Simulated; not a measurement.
# O8Cr3K, PBEsol: a self-consistent calculation at fixed positions

Program: an electronic-structure code (development build), plane waves with its own PAW datasets. The cell matches entry 1528206 of the Crystallography Open Database, at 0.966 times its volume per atom.

## Input

Lengths are in Å, energies in eV and positions fractional. Keys for the starting density, mixing and convergence are left out.

```yaml
crystal:
  lattice:
    - [4.24783161, 2.70204208, 0.0]
    - [4.24783161, -2.70204208, 0.0]
    - [0.87483679, 0.0, -7.50361929]
  atoms:
    - { symbol: O, position: [0.225, 0.225, 0.449] }
    - { symbol: O, position: [0.775, 0.775, 0.551] }
    - { symbol: O, position: [0.274, 0.774, 0.685] }
    - { symbol: O, position: [0.226, 0.726, 0.315] }
    - { symbol: O, position: [0.726, 0.226, 0.315] }
    - { symbol: O, position: [0.774, 0.274, 0.685] }
    - { symbol: Cr, position: [0.0, 0.0, 0.5], spin: 3.0 }
    - { symbol: Cr, position: [0.625, 0.625, 0.707], spin: 3.0 }
    - { symbol: Cr, position: [0.375, 0.375, 0.293], spin: 3.0 }
    - { symbol: K, position: [0.0, 0.0, 0.0] }
    - { symbol: O, position: [0.682, 0.682, 0.892] }
    - { symbol: O, position: [0.318, 0.318, 0.108] }
kpoints:
  mp_grid: { grid: [4, 4, 3], shift: [0.0, 0.0, 0.0] }
magnetization:
  spin_polarized: true
scf:
  occupations: { method: gaussian, width: 0.1393 }
hamiltonian:
  pseudopotentials: { kind: paw }
  xc: pbesol
basis:
  ecutwfc: 420
```

## Result

- Free energy: -16052.5783 eV per cell, -1337.7149 eV per atom (its zero depends on the PAW datasets)
- Energy extrapolated to zero smearing: -16052.5782 eV per cell
- Valence electrons: 99
- k-points at the start of the run: 17
- Spin: collinear
- Total spin moment of the cell: about 3.0 μB

Electrons near each atom are the smooth valence density's integral over a sphere (radii in Å: O 0.95, Cr 1.40, K 1.40). The spheres may overlap, only waves up to 11 Å⁻¹ are summed, and the values aren't ionic charges. The spin moments are the program's own, from other spheres that don't overlap.

| Atom | Electrons | Spin moment, μB |
|---|---|---|
| O 1 | 5.75 | -0.03 |
| O 2 | 5.75 | -0.03 |
| O 3 | 5.78 | 0.01 |
| O 4 | 5.78 | 0.01 |
| O 5 | 5.78 | 0.01 |
| O 6 | 5.78 | 0.01 |
| Cr 7 | 14.23 | 2.12 |
| Cr 8 | 17.69 | 0.11 |
| Cr 9 | 17.69 | 0.11 |
| K 10 | 7.83 | 0.00 |
| O 11 | 5.78 | 0.01 |
| O 12 | 5.78 | 0.01 |

Long-wave Fourier components of the smooth valence density, as its integral over the cell times exp(-iG·r), in electrons:

| h k l | d, Å | Re | Im |
|---|---|---|---|
| 0 0 1 | 7.504 | -22.8 | 0.00 |
| 0 1 0 | 4.551 | -0.68 | 0.00 |
| 1 0 0 | 4.551 | -0.68 | 0.00 |
| 1 1 0 | 4.219 | 20.5 | 0.00 |
| 0 1 1 | 4.004 | -28.8 | 0.00 |
| 1 0 1 | 4.004 | -28.8 | 0.00 |
| 1 1 1 | 3.874 | 21.4 | 0.00 |
| 0 1 -1 | 3.788 | 17.8 | 0.00 |
| 1 0 -1 | 3.788 | 17.8 | 0.00 |
| 0 0 2 | 3.752 | -5.04 | 0.00 |
| 1 1 -1 | 3.508 | -36.1 | 0.00 |
| 0 1 2 | 2.988 | 29.6 | 0.00 |
| 1 0 2 | 2.988 | 29.6 | 0.00 |
| 1 1 2 | 2.980 | -10.5 | 0.00 |

This state isn't known to be the ground state.
